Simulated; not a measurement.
# Al2Ag2Te4, a composed functional: a self-consistent calculation at fixed positions

Program: an electronic-structure code (development build), plane waves with its own PAW datasets. The cell is strained, with displaced atoms. It was generated, and needn't be a real material.

## Input

Lengths are in Å, energies in eV and positions fractional. Keys for the starting density, mixing and convergence are left out.

```yaml
crystal:
  lattice:
    - [0.0586, 6.569157, -0.05003]
    - [6.489145, 0.0586, 0.024348]
    - [3.250998, 3.360881, -6.120927]
  atoms:
    - { symbol: Al, position: [0.50232, 0.565237, 0.939406] }
    - { symbol: Al, position: [0.287934, 0.717272, 0.534077] }
    - { symbol: Ag, position: [0.961575, 0.039894, 0.047349] }
    - { symbol: Ag, position: [0.698536, 0.241839, 0.51024] }
    - { symbol: Te, position: [0.332256, 0.396101, 0.811197] }
    - { symbol: Te, position: [0.604503, 0.082909, 0.308202] }
    - { symbol: Te, position: [0.87052, 0.874267, 0.780081] }
    - { symbol: Te, position: [0.172644, 0.642355, 0.221953] }
kpoints:
  mp_grid: { grid: [3, 3, 3], shift: [0.5, 0.5, 0.0] }
magnetization:
  spin_polarized: false
scf:
  occupations: { method: methfessel_paxton, width: 0.0604 }
  lower_state_search: "off"
hamiltonian:
  pseudopotentials: { kind: paw }
  xc: { exchange: r2scan, correlation: pbe }
basis:
  ecutwfc: 500
```

## Result

- Free energy: -44266.0980 eV per cell, -5533.2622 eV per atom (its zero depends on the PAW datasets)
- Energy extrapolated to zero smearing: -44266.0980 eV per cell
- Valence electrons: 108
- k-points at the start of the run: 14
- Spin: not polarised

Electrons near each atom are the smooth valence density's integral over a sphere (radii in Å: Al 1.40, Ag 1.40, Te 1.40). The spheres may overlap, only waves up to 11 Å⁻¹ are summed, and the values aren't ionic charges.

| Atom | Electrons |
|---|---|
| Al 1 | 2.17 |
| Al 2 | 1.98 |
| Ag 3 | 18.17 |
| Ag 4 | 18.03 |
| Te 5 | 14.43 |
| Te 6 | 14.38 |
| Te 7 | 14.12 |
| Te 8 | 14.14 |

Long-wave Fourier components of the smooth valence density, as the integral over the cell of the density times exp(-iG·r), in electrons:

| h k l | d, Å | Re | Im |
|---|---|---|---|
| 0 0 1 | 6.107 | 4.42 | -3.10 |
| 1 0 1 | 5.822 | 21.5 | -17.1 |
| 0 1 0 | 5.748 | 17.3 | -13.2 |
| 1 0 0 | 5.748 | 6.98 | 12.6 |
| 0 1 1 | 5.712 | 7.00 | 6.16 |
| 1 1 1 | 4.658 | 0.24 | -6.83 |
| 1 -1 0 | 4.575 | -1.95 | 13.5 |
| 1 1 2 | 3.713 | 12.8 | -45.7 |
| 1 1 0 | 3.694 | 27.5 | 47.1 |
| 1 -1 1 | 3.690 | 36.4 | 48.4 |
| 1 -1 -1 | 3.633 | 33.5 | -24.5 |
| 1 0 2 | 3.485 | 4.05 | 3.03 |
| 0 1 -1 | 3.461 | 4.07 | 19.3 |
| 1 0 -1 | 3.437 | 21.9 | -15.8 |

This state isn't known to be the ground state.
